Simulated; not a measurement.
# Ga2La2N2Ni2, a composed functional: a self-consistent calculation at fixed positions

Program: an electronic-structure code (development build), plane waves with its own PAW datasets. The cell is a known structure type with other elements put in, at an estimated volume. It was generated, and needn't be a real material.

## Input

Lengths are in Å, energies in eV and positions fractional. Keys for the starting density, mixing and convergence are left out.

```yaml
crystal:
  lattice:
    - [3.974903, 0.0, 0.0]
    - [0.0, 3.974903, 0.0]
    - [0.0, 0.0, 8.141623]
  atoms:
    - { symbol: Ga, position: [0.75, 0.75, 0.44] }
    - { symbol: Ga, position: [0.25, 0.25, 0.56] }
    - { symbol: La, position: [0.25, 0.25, 0.17] }
    - { symbol: La, position: [0.75, 0.75, 0.83] }
    - { symbol: "N", position: [0.75, 0.75, 0.18] }
    - { symbol: "N", position: [0.25, 0.25, 0.82] }
    - { symbol: Ni, position: [0.75, 0.25, 0.5] }
    - { symbol: Ni, position: [0.25, 0.75, 0.5] }
kpoints:
  mp_grid: { grid: [5, 5, 3], shift: [0.0, 0.0, 0.5] }
magnetization:
  spin_polarized: false
scf:
  occupations: { method: fermi_dirac }
  lower_state_search: "off"
hamiltonian:
  pseudopotentials: { kind: paw }
  xc: { exchange: r2scan, correlation: pbesol }
basis:
  ecutwfc: 500
```

## Result

- Free energy: -32613.6769 eV per cell, -4076.7096 eV per atom (its zero depends on the PAW datasets)
- Energy extrapolated to zero smearing: -32613.6384 eV per cell
- Valence electrons: 94
- k-points at the start of the run: 12
- Spin: not polarised

Electrons near each atom are the smooth valence density's integral over a sphere (radii in Å: Ga 1.40, La 1.40, N 1.02, Ni 1.38). The spheres may overlap, only waves up to 11 Å⁻¹ are summed, and the values aren't ionic charges.

| Atom | Electrons |
|---|---|
| Ga 1 | 13.63 |
| Ga 2 | 13.63 |
| La 3 | 8.08 |
| La 4 | 8.08 |
| N 5 | 4.68 |
| N 6 | 4.68 |
| Ni 7 | 18.86 |
| Ni 8 | 18.86 |

Long-wave Fourier components of the smooth valence density, as its integral over the cell times exp(-iG·r), in electrons:

| h k l | d, Å | Re | Im |
|---|---|---|---|
| 0 0 1 | 8.142 | -44.3 | 0.00 |
| 0 0 2 | 4.071 | 34.3 | 0.00 |
| 0 1 1 | 3.572 | 5.42 | 0.00 |
| 0 1 -1 | 3.572 | -5.42 | 0.00 |
| 1 0 1 | 3.572 | 5.42 | 0.00 |
| 1 0 -1 | 3.572 | -5.42 | 0.00 |
| 0 1 2 | 2.844 | -12.9 | 0.00 |
| 0 1 -2 | 2.844 | 12.9 | 0.00 |
| 1 0 2 | 2.844 | -12.9 | 0.00 |
| 1 0 -2 | 2.844 | 12.9 | 0.00 |
| 1 1 0 | 2.811 | -4.71 | 0.00 |
| 1 -1 0 | 2.811 | 4.71 | 0.00 |
| 0 0 3 | 2.714 | -46.5 | 0.00 |
| 1 1 1 | 2.657 | -15.7 | 0.00 |

This state isn't known to be the ground state.
